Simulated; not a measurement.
# Sr2Ti2O6, r2SCAN: a self-consistent calculation at fixed positions

Program: an electronic-structure code (development build), plane waves with its own PAW datasets. The cell matches entry 7212245 of the Crystallography Open Database, at 0.960 times its volume per atom.

## Input

Lengths are in Å, energies in eV and positions fractional. Keys for the starting density, mixing and convergence are left out.

```yaml
crystal:
  lattice:
    - [3.85269349, 3.85269349, 0.0]
    - [3.85269349, -3.85269349, 0.0]
    - [0.0, 0.0, 3.85269349]
  atoms:
    - { symbol: Sr, position: [0.0, 0.0, 0.0] }
    - { symbol: Sr, position: [0.5, 0.5, 0.0] }
    - { symbol: Ti, position: [0.0, 0.5, 0.5] }
    - { symbol: Ti, position: [0.5, 0.0, 0.5] }
    - { symbol: O, position: [0.25, 0.75, 0.5] }
    - { symbol: O, position: [0.75, 0.25, 0.5] }
    - { symbol: O, position: [0.25, 0.25, 0.5] }
    - { symbol: O, position: [0.75, 0.75, 0.5] }
    - { symbol: O, position: [0.0, 0.5, 0.0] }
    - { symbol: O, position: [0.5, 0.0, 0.0] }
kpoints:
  mp_grid: { grid: [4, 4, 5], shift: [0.0, 0.0, 0.5] }
magnetization:
  spin_polarized: true
scf:
  occupations: { method: fermi_dirac, width: 0.1418 }
hamiltonian:
  pseudopotentials: { kind: paw }
  xc: r2scan
basis:
  ecutwfc: 500
```

## Result

- Free energy: -15549.3203 eV per cell, -1554.9320 eV per atom (its zero depends on the PAW datasets)
- Energy extrapolated to zero smearing: -15549.3202 eV per cell
- Valence electrons: 80
- k-points at the start of the run: 18
- Spin: collinear, with every site's spin moment under 0.01 μB

Electrons near each atom are the smooth valence density's integral over a sphere (radii in Å: Sr 1.40, Ti 1.40, O 0.95). The spheres may overlap, only waves up to 11 Å⁻¹ are summed, and the values aren't ionic charges.

| Atom | Electrons |
|---|---|
| Sr 1 | 8.08 |
| Sr 2 | 8.08 |
| Ti 3 | 12.28 |
| Ti 4 | 12.28 |
| O 5 | 5.81 |
| O 6 | 5.81 |
| O 7 | 5.81 |
| O 8 | 5.81 |
| O 9 | 5.81 |
| O 10 | 5.81 |

Long-wave Fourier components of the smooth valence density, as its integral over the cell times exp(-iG·r), in electrons:

| h k l | d, Å | Re | Im |
|---|---|---|---|
| 0 0 1 | 3.853 | -15.2 | 0.00 |
| 1 1 0 | 3.853 | -15.2 | 0.00 |
| 1 -1 0 | 3.853 | -15.2 | 0.00 |
| 0 2 0 | 2.724 | 12.9 | 0.00 |
| 1 1 1 | 2.724 | 12.9 | 0.00 |
| 1 1 -1 | 2.724 | 12.9 | 0.00 |
| 1 -1 1 | 2.724 | 12.9 | 0.00 |
| 1 -1 -1 | 2.724 | 12.9 | 0.00 |
| 2 0 0 | 2.724 | 12.9 | 0.00 |
| 0 2 1 | 2.224 | 16.1 | 0.00 |
| 0 2 -1 | 2.224 | 16.1 | 0.00 |
| 2 0 1 | 2.224 | 16.1 | 0.00 |
| 2 0 -1 | 2.224 | 16.1 | 0.00 |
| 0 0 2 | 1.926 | 30.6 | 0.00 |

This state isn't known to be the ground state.
